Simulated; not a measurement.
# Lu2Sr2Cu2S6, a composed functional: a self-consistent calculation at fixed positions

Program: an electronic-structure code (development build), plane waves with its own PAW datasets. The cell is a slab in vacuum. It was generated, and needn't be a real material.

## Input

Lengths are in Å, energies in eV and positions fractional. Keys for the starting density, mixing and convergence are left out.

```yaml
crystal:
  lattice:
    - [10.246642, 0.0, 0.0]
    - [0.013726, -6.888268, 0.0]
    - [0.0, 0.0, 20.34942584]
  atoms:
    - { symbol: Lu, position: [0.009242, 0.054169, 0.46171518] }
    - { symbol: Lu, position: [0.49829, 0.049814, 0.46602548] }
    - { symbol: Sr, position: [0.753386, 0.515498, 0.4177022] }
    - { symbol: Sr, position: [0.257106, 0.576628, 0.51034178] }
    - { symbol: Cu, position: [0.749686, 0.185793, 0.55243883] }
    - { symbol: Cu, position: [0.253817, 0.079053, 0.56302439] }
    - { symbol: S, position: [0.943342, 0.38524, 0.53160326] }
    - { symbol: S, position: [0.43611, 0.878223, 0.579881] }
    - { symbol: S, position: [0.075102, 0.889243, 0.5822978] }
    - { symbol: S, position: [0.567034, 0.385051, 0.53075423] }
    - { symbol: S, position: [0.744886, 0.901305, 0.4792569] }
    - { symbol: S, position: [0.243422, 0.188023, 0.450558] }
kpoints:
  mp_grid: { grid: [2, 3, 1], shift: [0.5, 0.0, 0.0] }
magnetization:
  spin_polarized: false
scf:
  occupations: { method: fermi_dirac }
  lower_state_search: "off"
hamiltonian:
  pseudopotentials: { kind: paw }
  xc: { exchange: r2scan, correlation: pbesol }
efield:
  axis: 3
  dipole_correction: true
basis:
  ecutwfc: 500
```

## Result

- Free energy: -55368.4728 eV per cell, -4614.0394 eV per atom (its zero depends on the PAW datasets)
- Energy extrapolated to zero smearing: -55368.4047 eV per cell
- Valence electrons: 144
- k-points at the start of the run: 3
- Spin: not polarised

Electrons near each atom are the smooth valence density's integral over a sphere (radii in Å: Lu 1.40, Sr 1.40, Cu 1.40, S 1.32). The spheres may overlap, only waves up to 11 Å⁻¹ are summed, and the values aren't ionic charges.

| Atom | Electrons |
|---|---|
| Lu 1 | 22.72 |
| Lu 2 | 22.74 |
| Sr 3 | 7.94 |
| Sr 4 | 7.92 |
| Cu 5 | 18.25 |
| Cu 6 | 18.46 |
| S 7 | 5.22 |
| S 8 | 5.24 |
| S 9 | 5.22 |
| S 10 | 5.25 |
| S 11 | 5.30 |
| S 12 | 5.42 |

Long-wave Fourier components of the smooth valence density, as its integral over the cell times exp(-iG·r), in electrons:

| h k l | d, Å | Re | Im |
|---|---|---|---|
| 0 0 1 | 20.349 | -135 | 3.95 |
| 1 0 0 | 10.247 | -0.67 | -2.14 |
| 0 0 2 | 10.175 | 111 | -6.57 |
| 1 0 1 | 9.152 | 6.90 | 1.03 |
| 1 0 -1 | 9.152 | -5.21 | 2.87 |
| 1 0 2 | 7.220 | -11.0 | 0.29 |
| 1 0 -2 | 7.220 | 8.41 | -3.04 |
| 0 1 0 | 6.888 | 56.8 | -36.8 |
| 0 0 3 | 6.783 | -77.4 | 6.67 |
| 0 1 1 | 6.525 | -51.7 | 38.5 |
| 0 1 -1 | 6.525 | -55.9 | 32.1 |
| 1 1 0 | 5.722 | 7.02 | -15.8 |
| 1 -1 0 | 5.711 | -8.10 | -13.4 |
| 0 1 2 | 5.704 | 40.9 | -34.7 |

This state isn't known to be the ground state.
